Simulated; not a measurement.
# Ba2Ce2O6, PBE: a self-consistent calculation at fixed positions

Program: an electronic-structure code (development build), plane waves with its own PAW datasets. The cell is a slab in vacuum. It was generated, and needn't be a real material.

## Input

Lengths are in Å, energies in eV and positions fractional. Keys for the starting density, mixing and convergence are left out.

```yaml
crystal:
  lattice:
    - [4.358831, 0.0, 0.0]
    - [-0.079273, 4.358892, 0.0]
    - [0.0, 0.0, 16.136001]
  atoms:
    - { symbol: Ba, position: [0.973037, 0.04068, 0.066794] }
    - { symbol: Ba, position: [0.976901, 0.013742, 0.345012] }
    - { symbol: Ce, position: [0.505303, 0.495849, 0.202246] }
    - { symbol: Ce, position: [0.471552, 0.545453, 0.471545] }
    - { symbol: O, position: [0.991727, 0.530644, 0.207323] }
    - { symbol: O, position: [0.987878, 0.511203, 0.4734] }
    - { symbol: O, position: [0.477138, 0.96995, 0.20407] }
    - { symbol: O, position: [0.48838, 0.025572, 0.479967] }
    - { symbol: O, position: [0.511217, 0.475832, 0.063962] }
    - { symbol: O, position: [0.456189, 0.506857, 0.336799] }
kpoints:
  mp_grid: { grid: [4, 4, 1], shift: [0.0, 0.0, 0.0] }
magnetization:
  spin_polarized: false
scf:
  occupations: { method: fermi_dirac }
  lower_state_search: "off"
hamiltonian:
  pseudopotentials: { kind: paw }
  xc: pbe
basis:
  ecutwfc: 420
```

## Result

- Free energy: -28468.9819 eV per cell, -2846.8982 eV per atom (its zero depends on the PAW datasets)
- Energy extrapolated to zero smearing: -28468.9817 eV per cell
- Valence electrons: 80
- k-points at the start of the run: 10
- Spin: not polarised

Electrons near each atom are the smooth valence density's integral over a sphere (radii in Å: Ba 1.40, Ce 1.40, O 0.95). The spheres may overlap, only waves up to 11 Å⁻¹ are summed, and the values aren't ionic charges.

| Atom | Electrons |
|---|---|
| Ba 1 | 7.30 |
| Ba 2 | 7.32 |
| Ce 3 | 9.85 |
| Ce 4 | 9.73 |
| O 5 | 5.68 |
| O 6 | 5.66 |
| O 7 | 5.69 |
| O 8 | 5.66 |
| O 9 | 5.55 |
| O 10 | 5.69 |

Long-wave Fourier components of the smooth valence density, as its integral over the cell times exp(-iG·r), in electrons:

| h k l | d, Å | Re | Im |
|---|---|---|---|
| 0 0 1 | 16.136 | -10.8 | -45.6 |
| 0 0 2 | 8.068 | 6.30 | -2.62 |
| 0 0 3 | 5.379 | -16.4 | -9.98 |
| 0 1 0 | 4.359 | -14.0 | 0.88 |
| 1 0 0 | 4.358 | -13.9 | -0.82 |
| 0 1 1 | 4.208 | 5.10 | 5.41 |
| 0 1 -1 | 4.208 | 3.06 | -11.1 |
| 1 0 1 | 4.207 | 3.50 | 10.2 |
| 1 0 -1 | 4.207 | 4.53 | -4.91 |
| 0 0 4 | 4.034 | 13.5 | 7.57 |
| 0 1 2 | 3.835 | -1.04 | -0.73 |
| 0 1 -2 | 3.835 | 0.82 | -2.56 |
| 1 0 2 | 3.834 | 0.94 | 2.50 |
| 1 0 -2 | 3.834 | -2.50 | -1.80 |

This state isn't known to be the ground state.
